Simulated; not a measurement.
# As6Sr2, a composed functional: a self-consistent calculation at fixed positions

Program: an electronic-structure code (development build), plane waves with its own PAW datasets. The cell is a known structure type with other elements put in, at an estimated volume. It was generated, and needn't be a real material.

## Input

Lengths are in Å, energies in eV and positions fractional. Keys for the starting density, mixing and convergence are left out.

```yaml
crystal:
  lattice:
    - [4.851367, 3.843544, 0.0]
    - [4.851367, -3.843544, 0.0]
    - [2.388324, 0.0, -5.505898]
  atoms:
    - { symbol: As, position: [0.0105, 0.0105, 0.6906] }
    - { symbol: As, position: [0.9895, 0.9895, 0.3094] }
    - { symbol: Sr, position: [0.3382, 0.3382, 0.8523] }
    - { symbol: Sr, position: [0.6618, 0.6618, 0.1477] }
    - { symbol: As, position: [0.3964, 0.8844, 0.6795] }
    - { symbol: As, position: [0.1156, 0.6036, 0.3205] }
    - { symbol: As, position: [0.6036, 0.1156, 0.3205] }
    - { symbol: As, position: [0.8844, 0.3964, 0.6795] }
kpoints:
  mp_grid: { grid: [2, 2, 2], shift: [0, 0, 0] }
magnetization:
  spin_polarized: false
scf:
  occupations: { method: fermi_dirac }
hamiltonian:
  pseudopotentials: { kind: paw }
  xc:
    exchange: pbe
    correlation: pbe
    exx: { coeff: 0.327, omega: 0.292 }
basis:
  ecutwfc: 420
```

## Result

The hybrid ran on the mesh above. Its free energy and density were then corrected to a 3×3×3 mesh, by adding the change that a PBE run showed between the two meshes.

- Free energy: -36245.6619 eV per cell, -4530.7077 eV per atom (its zero depends on the PAW datasets)
- Valence electrons: 110
- k-points at the start of the run: 6
- Spin: not polarised

Electrons near each atom are the smooth valence density's integral over a sphere (radii in Å: As 1.40, Sr 1.40). The spheres may overlap, only waves up to 11 Å⁻¹ are summed, and the values aren't ionic charges.

| Atom | Electrons |
|---|---|
| As 1 | 14.31 |
| As 2 | 14.31 |
| Sr 3 | 7.98 |
| Sr 4 | 7.98 |
| As 5 | 14.25 |
| As 6 | 14.25 |
| As 7 | 14.25 |
| As 8 | 14.25 |

Long-wave Fourier components of the smooth valence density, as its integral over the cell times exp(-iG·r), in electrons:

| h k l | d, Å | Re | Im |
|---|---|---|---|
| 1 0 0 | 5.818 | 17.0 | 0.00 |
| 0 1 0 | 5.818 | 17.0 | 0.00 |
| 0 0 1 | 5.506 | -23.0 | 0.00 |
| 0 1 1 | 4.648 | -3.22 | 0.00 |
| 1 0 1 | 4.648 | -3.22 | 0.00 |
| 1 1 0 | 4.451 | 8.98 | 0.00 |
| 1 1 1 | 4.428 | 28.7 | 0.00 |
| 1 -1 0 | 3.844 | -11.5 | 0.00 |
| 1 0 -1 | 3.563 | -18.6 | 0.00 |
| 0 1 -1 | 3.563 | -18.6 | 0.00 |
| 1 -1 1 | 3.152 | 16.1 | 0.00 |
| 1 -1 -1 | 3.152 | 16.1 | 0.00 |
| 1 2 1 | 2.952 | 1.03 | 0.00 |
| 2 1 1 | 2.952 | 1.03 | 0.00 |

This state isn't known to be the ground state.
